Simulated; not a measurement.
# F6KAgCs2, PBE: a self-consistent calculation at fixed positions

Program: an electronic-structure code (development build), plane waves with its own PAW datasets. The cell is strained, with displaced atoms. It was generated, and needn't be a real material.

## Input

Lengths are in Å, energies in eV and positions fractional. Keys for the starting density, mixing and convergence are left out.

```yaml
crystal:
  lattice:
    - [0.000961, 4.683958, 4.681756]
    - [4.683333, 0.000854, 4.681862]
    - [4.683772, 4.684504, 0.000415]
  atoms:
    - { symbol: F, position: [0.766826, 0.244532, 0.193045] }
    - { symbol: F, position: [0.260153, 0.770821, 0.216097] }
    - { symbol: F, position: [0.230743, 0.819676, 0.727426] }
    - { symbol: F, position: [0.737923, 0.221216, 0.797614] }
    - { symbol: F, position: [0.188302, 0.260169, 0.787613] }
    - { symbol: F, position: [0.801242, 0.752633, 0.241429] }
    - { symbol: K, position: [0.500834, 0.517372, 0.465264] }
    - { symbol: Ag, position: [0.004481, 0.998834, 0.998292] }
    - { symbol: Cs, position: [0.249011, 0.234641, 0.238221] }
    - { symbol: Cs, position: [0.785883, 0.752148, 0.729046] }
kpoints:
  mp_grid: { grid: [4, 4, 4], shift: [0.0, 0.0, 0.0] }
magnetization:
  spin_polarized: false
scf:
  occupations: { method: fermi_dirac }
  lower_state_search: "off"
hamiltonian:
  pseudopotentials: { kind: paw }
  xc: pbe
basis:
  ecutwfc: 420
```

## Result

- Free energy: -25324.3972 eV per cell, -2532.4397 eV per atom (its zero depends on the PAW datasets)
- Energy extrapolated to zero smearing: -25324.2692 eV per cell
- Valence electrons: 88
- k-points at the start of the run: 36
- Spin: not polarised

Electrons near each atom are the smooth valence density's integral over a sphere (radii in Å: F 0.96, K 1.40, Ag 1.40, Cs 1.40). The spheres may overlap, only waves up to 11 Å⁻¹ are summed, and the values aren't ionic charges.

| Atom | Electrons |
|---|---|
| F 1 | 6.64 |
| F 2 | 6.65 |
| F 3 | 6.63 |
| F 4 | 6.63 |
| F 5 | 6.64 |
| F 6 | 6.64 |
| K 7 | 7.92 |
| Ag 8 | 17.98 |
| Cs 9 | 6.69 |
| Cs 10 | 6.69 |

Long-wave Fourier components of the smooth valence density, as the integral over the cell of the density times exp(-iG·r), in electrons:

| h k l | d, Å | Re | Im |
|---|---|---|---|
| 1 1 1 | 5.408 | 13.2 | -1.02 |
| 0 0 1 | 5.407 | 15.5 | -1.37 |
| 0 1 0 | 5.407 | 14.5 | 0.37 |
| 1 0 0 | 5.407 | 15.6 | -0.42 |
| 1 0 1 | 4.684 | 23.5 | 4.25 |
| 0 1 1 | 4.683 | 24.7 | -3.04 |
| 1 1 0 | 4.682 | 24.4 | -2.35 |
| 1 1 2 | 3.312 | 15.4 | -2.13 |
| 2 1 1 | 3.311 | 15.6 | 0.96 |
| 1 -1 0 | 3.311 | 14.3 | -2.25 |
| 1 2 1 | 3.311 | 15.8 | 3.71 |
| 0 1 -1 | 3.311 | 13.9 | -8.57 |
| 1 0 -1 | 3.311 | 15.5 | -1.24 |
| 2 1 2 | 2.825 | 12.5 | -1.57 |

This state isn't known to be the ground state.
